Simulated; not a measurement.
# Li4S2O8, PBE: a self-consistent calculation at fixed positions

Program: an electronic-structure code (development build), plane waves with its own PAW datasets. The cell is strained, with displaced atoms. It was generated, and needn't be a real material.

## Input

Lengths are in Å, energies in eV and positions fractional. Keys for the starting density, mixing and convergence are left out.

```yaml
crystal:
  lattice:
    - [2.657531, 3.843195, 0.032649]
    - [2.652342, -3.839699, -0.001867]
    - [-0.034722, -0.026235, -5.988236]
  atoms:
    - { symbol: Li, position: [0.503105, 0.49375, 0.998725] }
    - { symbol: Li, position: [0.487516, 0.494823, 0.496059] }
    - { symbol: Li, position: [0.192847, 0.799685, 0.745633] }
    - { symbol: Li, position: [0.799281, 0.18859, 0.250272] }
    - { symbol: S, position: [0.844398, 0.139829, 0.756437] }
    - { symbol: S, position: [0.147909, 0.861383, 0.252726] }
    - { symbol: O, position: [0.245291, 0.763193, 0.444273] }
    - { symbol: O, position: [0.748152, 0.246932, 0.944384] }
    - { symbol: O, position: [0.7542, 0.243267, 0.555873] }
    - { symbol: O, position: [0.251498, 0.754694, 0.061149] }
    - { symbol: O, position: [0.736755, 0.815215, 0.74517] }
    - { symbol: O, position: [0.265142, 0.18326, 0.25163] }
    - { symbol: O, position: [0.811622, 0.739957, 0.249653] }
    - { symbol: O, position: [0.189186, 0.254951, 0.746719] }
kpoints:
  mp_grid: { grid: [4, 4, 3], shift: [0.0, 0.5, 0.0] }
magnetization:
  spin_polarized: false
scf:
  occupations: { method: fermi_dirac }
  lower_state_search: "off"
hamiltonian:
  pseudopotentials: { kind: paw }
  xc: pbe
basis:
  ecutwfc: 420
```

## Result

- Free energy: -7166.0993 eV per cell, -511.8642 eV per atom (its zero depends on the PAW datasets)
- Energy extrapolated to zero smearing: -7166.0993 eV per cell
- Valence electrons: 72
- k-points at the start of the run: 24
- Spin: not polarised

Electrons near each atom are the smooth valence density's integral over a sphere (radii in Å: Li 1.40, S 1.32, O 0.95). The spheres may overlap, only waves up to 11 Å⁻¹ are summed, and the values aren't ionic charges.

| Atom | Electrons |
|---|---|
| Li 1 | 3.49 |
| Li 2 | 3.43 |
| Li 3 | 3.54 |
| Li 4 | 3.56 |
| S 5 | 11.37 |
| S 6 | 11.71 |
| O 7 | 6.19 |
| O 8 | 6.16 |
| O 9 | 6.12 |
| O 10 | 6.11 |
| O 11 | 6.08 |
| O 12 | 6.11 |
| O 13 | 6.02 |
| O 14 | 5.96 |

Long-wave Fourier components of the smooth valence density, as the integral over the cell of the density times exp(-iG·r), in electrons:

| h k l | d, Å | Re | Im |
|---|---|---|---|
| 0 0 1 | 5.988 | -0.39 | -0.22 |
| 1 0 0 | 4.370 | 4.44 | -0.04 |
| 0 1 0 | 4.365 | 6.42 | -0.10 |
| 1 -1 0 | 3.841 | -2.80 | -0.59 |
| 1 0 -1 | 3.555 | 8.15 | 0.38 |
| 0 1 -1 | 3.535 | -8.84 | -0.09 |
| 0 1 1 | 3.520 | 7.97 | -0.30 |
| 1 0 1 | 3.506 | -8.79 | 0.47 |
| 1 -1 -1 | 3.246 | 11.2 | -0.05 |
| 1 -1 1 | 3.220 | -11.4 | 0.10 |
| 0 0 2 | 2.994 | -8.69 | -0.35 |
| 1 1 0 | 2.655 | 11.4 | 0.24 |
| 1 0 -2 | 2.487 | -8.32 | 0.11 |
| 0 1 -2 | 2.474 | -9.30 | -0.34 |

This state isn't known to be the ground state.
